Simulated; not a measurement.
# Ru2O6La2, LDA +U: a self-consistent calculation at fixed positions

Program: an electronic-structure code (development build), plane waves with its own PAW datasets. The cell is a known structure type with other elements put in, at an estimated volume. It was generated, and needn't be a real material.

## Input

Lengths are in Å, energies in eV and positions fractional. Keys for the starting density, mixing and convergence are left out.

```yaml
crystal:
  lattice:
    - [4.05037744, 0.0, 0.0]
    - [0.0, 4.05037744, 0.0]
    - [0.0, 0.0, 8.10075489]
  atoms:
    - { symbol: Ru, position: [0.0, 0.0, 0.0], spin: 5.0 }
    - { symbol: Ru, position: [0.0, 0.0, 0.5], spin: 5.0 }
    - { symbol: O, position: [0.5, 0.0, 0.0] }
    - { symbol: O, position: [0.5, 0.0, 0.5] }
    - { symbol: O, position: [0.0, 0.5, 0.0] }
    - { symbol: O, position: [0.0, 0.5, 0.5] }
    - { symbol: O, position: [0.0, 0.0, 0.25] }
    - { symbol: O, position: [0.0, 0.0, 0.75] }
    - { symbol: La, position: [0.5, 0.5, 0.25] }
    - { symbol: La, position: [0.5, 0.5, 0.75] }
kpoints:
  mp_grid: { grid: [5, 5, 3], shift: [0.0, 0.0, 0.0] }
magnetization:
  spin_polarized: true
scf:
  occupations: { method: gaussian, width: 0.023 }
hamiltonian:
  pseudopotentials: { kind: paw }
  xc: lda
  hubbard:
    projectors: all-electron-ortho-atomic
    sites: [{ species: Ru, l: d, u_eff: 3.48 }]
basis:
  ecutwfc: 420
```

## Result

- Free energy: -26999.6683 eV per cell, -2699.9668 eV per atom (its zero depends on the PAW datasets)
- Energy extrapolated to zero smearing: -26999.6681 eV per cell
- Valence electrons: 90
- k-points at the start of the run: 38 (the crystal's symmetry wasn't imposed)
- Spin: collinear
- Total spin moment of the cell: about 2.0 μB

Electrons near each atom are the smooth valence density's integral over a sphere (radii in Å: Ru 1.40, O 0.95, La 1.40). The spheres may overlap, only waves up to 11 Å⁻¹ are summed, and the values aren't ionic charges. The spin moments are the program's own, from other spheres that don't overlap.

| Atom | Electrons | Spin moment, μB |
|---|---|---|
| Ru 1 | 15.61 | 0.62 |
| Ru 2 | 15.63 | 0.56 |
| O 3 | 5.66 | 0.04 |
| O 4 | 5.65 | 0.06 |
| O 5 | 5.66 | 0.04 |
| O 6 | 5.65 | 0.06 |
| O 7 | 5.65 | 0.09 |
| O 8 | 5.65 | 0.09 |
| La 9 | 8.01 | 0.00 |
| La 10 | 8.01 | 0.00 |

Long-wave Fourier components of the smooth valence density, as its integral over the cell times exp(-iG·r), in electrons:

| h k l | d, Å | Re | Im |
|---|---|---|---|
| 0 0 2 | 4.050 | 22.1 | 0.00 |
| 0 1 0 | 4.050 | 22.0 | 0.00 |
| 1 0 0 | 4.050 | 22.0 | 0.00 |
| 0 1 1 | 3.623 | -0.04 | 0.00 |
| 1 0 1 | 3.623 | -0.04 | 0.00 |
| 0 1 2 | 2.864 | 17.0 | 0.00 |
| 0 1 -2 | 2.864 | 16.9 | 0.00 |
| 1 0 2 | 2.864 | 17.0 | 0.00 |
| 1 0 -2 | 2.864 | 16.9 | 0.00 |
| 1 1 0 | 2.864 | 16.9 | 0.00 |
| 1 -1 0 | 2.864 | 16.9 | 0.00 |
| 0 0 3 | 2.700 | 0.05 | 0.00 |
| 1 1 1 | 2.700 | -0.12 | 0.00 |
| 1 1 -1 | 2.700 | -0.10 | 0.00 |

This state isn't known to be the ground state.
